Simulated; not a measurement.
# Cu2K2O4, r2SCAN +U: a self-consistent calculation at fixed positions

Program: an electronic-structure code (development build), plane waves with its own PAW datasets. The cell matches entry 1530993 of the Crystallography Open Database, at 1.002 times its volume per atom.

## Input

Lengths are in Å, energies in eV and positions fractional. Keys for the starting density, mixing and convergence are left out.

```yaml
crystal:
  lattice:
    - [2.18875383, 5.85285282, 0.0]
    - [2.18875383, -5.85285282, 0.0]
    - [0.0, 0.0, -5.42010492]
  atoms:
    - { symbol: Cu, position: [0.0059, 0.9941, 0.75] }
    - { symbol: Cu, position: [0.9941, 0.0059, 0.25] }
    - { symbol: K, position: [0.3005, 0.6995, 0.75] }
    - { symbol: K, position: [0.6995, 0.3005, 0.25] }
    - { symbol: O, position: [0.1049, 0.8951, 0.0] }
    - { symbol: O, position: [0.8951, 0.1049, 0.5] }
    - { symbol: O, position: [0.8951, 0.1049, 0.0] }
    - { symbol: O, position: [0.1049, 0.8951, 0.5] }
kpoints:
  mp_grid: { grid: [5, 5, 4], shift: [0.0, 0.0, 0.5] }
magnetization:
  spin_polarized: true
scf:
  occupations: { method: fermi_dirac, width: 0.0299 }
hamiltonian:
  pseudopotentials: { kind: paw }
  xc: r2scan
  hubbard:
    projectors: all-electron-ortho-atomic
    sites: [{ species: Cu, l: d, u_eff: 6.98 }]
basis:
  ecutwfc: 500
```

## Result

- Free energy: -18616.7287 eV per cell, -2327.0911 eV per atom (its zero depends on the PAW datasets)
- Energy extrapolated to zero smearing: -18616.7287 eV per cell
- Valence electrons: 80
- k-points at the start of the run: 18
- Spin: collinear, with every site's spin moment under 0.01 μB

Electrons near each atom are the smooth valence density's integral over a sphere (radii in Å: Cu 1.40, K 1.40, O 0.95). The spheres may overlap, only waves up to 11 Å⁻¹ are summed, and the values aren't ionic charges.

| Atom | Electrons |
|---|---|
| Cu 1 | 19.92 |
| Cu 2 | 19.92 |
| K 3 | 7.86 |
| K 4 | 7.86 |
| O 5 | 5.65 |
| O 6 | 5.65 |
| O 7 | 5.65 |
| O 8 | 5.65 |

Long-wave Fourier components of the smooth valence density, as its integral over the cell times exp(-iG·r), in electrons:

| h k l | d, Å | Re | Im |
|---|---|---|---|
| 1 -1 0 | 5.853 | 28.4 | 0.00 |
| 0 1 0 | 4.100 | 44.8 | 0.00 |
| 1 0 0 | 4.100 | 44.8 | 0.00 |
| 1 -1 1 | 3.977 | -5.04 | 0.00 |
| 1 -1 -1 | 3.977 | 5.04 | 0.00 |
| 0 1 1 | 3.270 | -11.5 | 0.00 |
| 0 1 -1 | 3.270 | 11.5 | 0.00 |
| 1 0 1 | 3.270 | 11.5 | 0.00 |
| 1 0 -1 | 3.270 | -11.5 | 0.00 |
| 2 -2 0 | 2.926 | 15.4 | 0.00 |
| 1 -2 0 | 2.913 | 29.2 | 0.00 |
| 2 -1 0 | 2.913 | 29.2 | 0.00 |
| 0 0 2 | 2.710 | -19.7 | 0.00 |
| 2 -2 1 | 2.575 | 12.3 | 0.00 |

This state isn't known to be the ground state.
